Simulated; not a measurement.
# Mo4B2, a composed functional: a self-consistent calculation at fixed positions

Program: an electronic-structure code (development build), plane waves with its own PAW datasets. The cell matches entry 1511240 of the Crystallography Open Database, at 0.986 times its volume per atom.

## Input

Lengths are in Å, energies in eV and positions fractional. Keys for the starting density, mixing and convergence are left out.

```yaml
crystal:
  lattice:
    - [-2.76075366, 2.76075366, 2.35861035]
    - [2.76075366, -2.76075366, 2.35861035]
    - [2.76075366, 2.76075366, -2.35861035]
  atoms:
    - { symbol: Mo, position: [0.6697, 0.1697, 0.8394] }
    - { symbol: Mo, position: [0.1697, 0.3303, 0.5] }
    - { symbol: Mo, position: [0.3303, 0.8303, 0.1606] }
    - { symbol: Mo, position: [0.8303, 0.6697, 0.5] }
    - { symbol: B, position: [0.25, 0.25, 0.0] }
    - { symbol: B, position: [0.75, 0.75, 0.0] }
kpoints:
  mp_grid: { grid: [5, 5, 5], shift: [0.0, 0.0, 0.0] }
magnetization:
  spin_polarized: false
scf:
  occupations: { method: fermi_dirac }
  lower_state_search: "off"
hamiltonian:
  pseudopotentials: { kind: paw }
  xc: { exchange: rpbe, correlation: lyp }
basis:
  ecutwfc: 420
```

## Result

- Free energy: -20157.5321 eV per cell, -3359.5887 eV per atom (its zero depends on the PAW datasets)
- Energy extrapolated to zero smearing: -20157.4709 eV per cell
- Valence electrons: 62
- k-points at the start of the run: 18
- Spin: not polarised

Electrons near each atom are the smooth valence density's integral over a sphere (radii in Å: Mo 1.40, B 1.15). The spheres may overlap, only waves up to 11 Å⁻¹ are summed, and the values aren't ionic charges.

| Atom | Electrons |
|---|---|
| Mo 1 | 13.03 |
| Mo 2 | 13.03 |
| Mo 3 | 13.03 |
| Mo 4 | 13.03 |
| B 5 | 3.10 |
| B 6 | 3.10 |

Long-wave Fourier components of the smooth valence density, as its integral over the cell times exp(-iG·r), in electrons:

| h k l | d, Å | Re | Im |
|---|---|---|---|
| 1 -1 0 | 3.904 | -5.27 | 0.00 |
| 0 0 1 | 3.904 | -5.27 | 0.00 |
| 1 -1 -1 | 2.761 | -12.6 | 0.00 |
| 1 -1 1 | 2.761 | -12.6 | 0.00 |
| 1 1 -1 | 2.359 | 21.0 | 0.00 |
| 0 1 1 | 2.188 | 15.0 | 0.00 |
| 1 0 1 | 2.188 | -15.0 | 0.00 |
| 1 0 -2 | 2.188 | 15.0 | 0.00 |
| 1 -2 0 | 2.188 | -15.0 | 0.00 |
| 1 -2 1 | 2.188 | 15.0 | 0.00 |
| 2 -1 0 | 2.188 | 15.0 | 0.00 |
| 2 -1 -1 | 2.188 | -15.0 | 0.00 |
| 0 1 -2 | 2.188 | -15.0 | 0.00 |
| 0 2 -1 | 2.019 | -5.29 | 0.00 |

This state isn't known to be the ground state.
